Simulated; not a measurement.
# Mn2Ni, PBE: a self-consistent calculation at fixed positions

Program: an electronic-structure code (development build), plane waves with its own PAW datasets. The cell is a known structure type with other elements put in, at an estimated volume, with no exact symmetry. It was generated, and needn't be a real material.

## Input

Lengths are in Å, energies in eV and positions fractional. Keys for the starting density, mixing and convergence are left out.

```yaml
crystal:
  lattice:
    - [2.62293243, -0.03448016, -0.15369968]
    - [-1.28949847, 2.14494987, 0.08100174]
    - [-0.07691953, 0.02583216, 6.29676385]
  atoms:
    - { symbol: Mn, position: [0.997970774, 0.015180094, 0.012888198], spin: 3.67, spin_axis: [-0.30008, -0.33496, -0.89317] }
    - { symbol: Mn, position: [0.341657433, 0.707336538, 0.335102206], spin: 3.67, spin_axis: [-0.68156, 0.27844, 0.67671] }
    - { symbol: Ni, position: [0.67247819, 0.346074938, 0.648631864], spin: 1.63, spin_axis: [0.19507, -0.9685, 0.15479] }
kpoints:
  mp_grid: { grid: [8, 8, 3], shift: [0.5, 0.5, 0.0] }
magnetization:
  noncollinear: true
  spin_orbit: false
scf:
  occupations: { method: fermi_dirac }
hamiltonian:
  pseudopotentials: { kind: paw }
  xc: pbe
basis:
  ecutwfc: 420
```

## Result

The moments were held by a constraint that the input above leaves out: spin_locking {"lock_directions": true}.

- Free energy: -13636.9768 eV per cell, -4545.6589 eV per atom (its zero depends on the PAW datasets)
- Energy extrapolated to zero smearing: -13636.8974 eV per cell
- Valence electrons: 48
- k-points at the start of the run: 192
- Spin: spinor wavefunctions
- Total spin moment of the cell: about (-1.4, -0.1, -0.4) μB

Electrons near each atom are the smooth valence density's integral over a sphere (radii in Å: Mn 1.40, Ni 1.38). The spheres may overlap, only waves up to 11 Å⁻¹ are summed, and the values aren't ionic charges. The spin moments are the program's own, under a smooth weight round each atom that overlaps its neighbours', so an atom can show some of a neighbour's spin and they needn't add up to the total.

| Atom | Electrons | Spin moment (x, y, z), μB |
|---|---|---|
| Mn 1 | 14.85 | -0.43, -0.46, -1.24 |
| Mn 2 | 15.03 | -0.87, 0.35, 0.84 |
| Ni 3 | 17.87 | -0.02, 0.01, 0.01 |

Long-wave Fourier components of the smooth valence density, as its integral over the cell times exp(-iG·r), in electrons:

| h k l | d, Å | Re | Im |
|---|---|---|---|
| 0 0 1 | 6.281 | -3.31 | 0.61 |
| 0 0 2 | 3.141 | 1.34 | -5.67 |
| 1 -1 0 | 2.234 | -2.54 | -3.01 |
| 1 0 0 | 2.229 | -1.56 | 3.19 |
| 1 -1 -1 | 2.148 | 0.57 | 3.85 |
| 1 0 -1 | 2.140 | 26.7 | -1.22 |
| 0 1 0 | 2.128 | -0.46 | -2.16 |
| 0 0 3 | 2.094 | 25.6 | 1.48 |
| 1 -1 1 | 2.064 | 25.7 | 3.34 |
| 1 0 1 | 2.064 | -0.38 | -3.34 |
| 0 1 1 | 2.019 | 25.1 | -2.94 |
| 0 1 -1 | 2.012 | -1.12 | 4.48 |
| 1 -1 -2 | 1.878 | 23.2 | 1.61 |
| 1 0 -2 | 1.869 | -3.42 | 0.39 |
